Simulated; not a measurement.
# Ag4Eu2, PBE: a self-consistent calculation at fixed positions

Program: an electronic-structure code (development build), plane waves with its own PAW datasets. The cell is strained, with displaced atoms. It was generated, and needn't be a real material.

## Input

Lengths are in Å, energies in eV and positions fractional. Keys for the starting density, mixing and convergence are left out.

```yaml
crystal:
  lattice:
    - [-2.406007, 3.764158, 4.057442]
    - [4.785196, -0.008588, -0.007745]
    - [2.392485, 3.776584, -4.076715]
  atoms:
    - { symbol: Ag, position: [0.229164, 0.180631, 0.882003] }
    - { symbol: Ag, position: [0.616734, 0.182671, 0.27275] }
    - { symbol: Ag, position: [0.766645, 0.820537, 0.113639] }
    - { symbol: Ag, position: [0.398195, 0.834318, 0.736089] }
    - { symbol: Eu, position: [0.788682, 0.522603, 0.716037] }
    - { symbol: Eu, position: [0.199456, 0.441915, 0.281987] }
kpoints:
  mp_grid: { grid: [3, 5, 3], shift: [0.5, 0.0, 0.5] }
magnetization:
  spin_polarized: false
scf:
  occupations: { method: fermi_dirac }
  lower_state_search: "off"
hamiltonian:
  pseudopotentials: { kind: paw }
  xc: pbe
basis:
  ecutwfc: 420
```

## Result

- Free energy: -47883.4707 eV per cell, -7980.5784 eV per atom (its zero depends on the PAW datasets)
- Energy extrapolated to zero smearing: -47882.5515 eV per cell
- Valence electrons: 110
- k-points at the start of the run: 23
- Spin: not polarised

Electrons near each atom are the smooth valence density's integral over a sphere (radii in Å: Ag 1.40, Eu 1.40). The spheres may overlap, only waves up to 11 Å⁻¹ are summed, and the values aren't ionic charges.

| Atom | Electrons |
|---|---|
| Ag 1 | 18.10 |
| Ag 2 | 18.11 |
| Ag 3 | 18.12 |
| Ag 4 | 18.11 |
| Eu 5 | 14.67 |
| Eu 6 | 14.66 |

Long-wave Fourier components of the smooth valence density, as its integral over the cell times exp(-iG·r), in electrons:

| h k l | d, Å | Re | Im |
|---|---|---|---|
| 0 0 1 | 5.542 | 15.4 | 0.42 |
| 1 0 0 | 5.513 | -14.2 | 1.55 |
| 1 -1 -1 | 4.129 | 6.80 | 2.46 |
| 0 1 0 | 4.117 | 3.53 | -3.40 |
| 1 0 -1 | 4.063 | -12.3 | 0.98 |
| 1 -1 0 | 4.047 | 0.27 | 0.35 |
| 0 1 1 | 4.034 | -1.48 | 2.43 |
| 1 0 1 | 3.770 | 19.8 | -1.98 |
| 1 -1 -2 | 2.870 | 22.4 | 0.59 |
| 2 -1 -1 | 2.867 | -24.6 | 0.01 |
| 0 1 -1 | 2.867 | 21.4 | 0.45 |
| 1 1 0 | 2.855 | -24.8 | -2.09 |
| 1 -1 1 | 2.789 | 32.7 | -0.38 |
| 2 -1 0 | 2.785 | 35.2 | -1.70 |

This state isn't known to be the ground state.
